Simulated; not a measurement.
# Cs2Cr2Cl6, r2SCANh: a self-consistent calculation at fixed positions

Program: an electronic-structure code (development build), plane waves with its own PAW datasets. The cell is strained, with displaced atoms. It was generated, and needn't be a real material.

## Input

Lengths are in Å, energies in eV and positions fractional. Keys for the starting density, mixing and convergence are left out.

```yaml
crystal:
  lattice:
    - [3.627521, 6.170265, 0.009266]
    - [-3.590007, 6.148607, 0.011504]
    - [-0.00192, 0.010286, 6.051579]
  atoms:
    - { symbol: Cs, position: [0.338039, 0.349664, 0.770659] }
    - { symbol: Cs, position: [0.671919, 0.688145, 0.254471] }
    - { symbol: Cr, position: [0.982515, 0.034933, 0.957541] }
    - { symbol: Cr, position: [0.99771, 0.950098, 0.509382] }
    - { symbol: Cl, position: [0.133116, 0.736185, 0.310194] }
    - { symbol: Cl, position: [0.253577, 0.841187, 0.741768] }
    - { symbol: Cl, position: [0.119726, 0.224456, 0.290506] }
    - { symbol: Cl, position: [0.816161, 0.27628, 0.797865] }
    - { symbol: Cl, position: [0.703603, 0.169894, 0.241558] }
    - { symbol: Cl, position: [0.829644, 0.853127, 0.787616] }
kpoints:
  mp_grid: { grid: [2, 2, 2], shift: [0, 0, 0] }
magnetization:
  spin_polarized: false
scf:
  occupations: { method: fermi_dirac }
hamiltonian:
  pseudopotentials: { kind: paw }
  xc: r2scanh
basis:
  ecutwfc: 500
```

## Result

The hybrid ran on the mesh above. Its free energy and density were then corrected to a 3×3×3 mesh, by adding the change that an r2SCAN run showed between the two meshes.

- Free energy: -24644.1876 eV per cell, -2464.4188 eV per atom (its zero depends on the PAW datasets)
- Valence electrons: 88
- k-points at the start of the run: 8
- Spin: not polarised

Electrons near each atom are the smooth valence density's integral over a sphere (radii in Å: Cs 1.40, Cr 1.40, Cl 1.28). The spheres may overlap, only waves up to 11 Å⁻¹ are summed, and the values aren't ionic charges.

| Atom | Electrons |
|---|---|
| Cs 1 | 6.69 |
| Cs 2 | 6.68 |
| Cr 3 | 14.35 |
| Cr 4 | 14.35 |
| Cl 5 | 6.79 |
| Cl 6 | 6.50 |
| Cl 7 | 6.22 |
| Cl 8 | 6.82 |
| Cl 9 | 6.29 |
| Cl 10 | 6.35 |

Long-wave Fourier components of the smooth valence density, as its integral over the cell times exp(-iG·r), in electrons:

| h k l | d, Å | Re | Im |
|---|---|---|---|
| 1 0 0 | 6.244 | 30.2 | 3.70 |
| 0 1 0 | 6.211 | 26.9 | 0.40 |
| 1 1 0 | 6.159 | 29.8 | 6.17 |
| 0 0 1 | 6.052 | -0.29 | 4.06 |
| 1 0 1 | 4.348 | 0.98 | 7.96 |
| 1 0 -1 | 4.343 | -4.54 | 3.26 |
| 0 1 1 | 4.339 | 1.10 | -3.50 |
| 0 1 -1 | 4.330 | -0.97 | -12.7 |
| 1 1 1 | 4.324 | -4.29 | 3.41 |
| 1 1 -1 | 4.309 | 4.73 | -11.0 |
| 1 -1 0 | 3.609 | 19.9 | 1.36 |
| 2 1 0 | 3.578 | 21.1 | 2.18 |
| 1 2 0 | 3.560 | 19.4 | 3.60 |
| 2 0 0 | 3.122 | 4.26 | -0.84 |

This state isn't known to be the ground state.
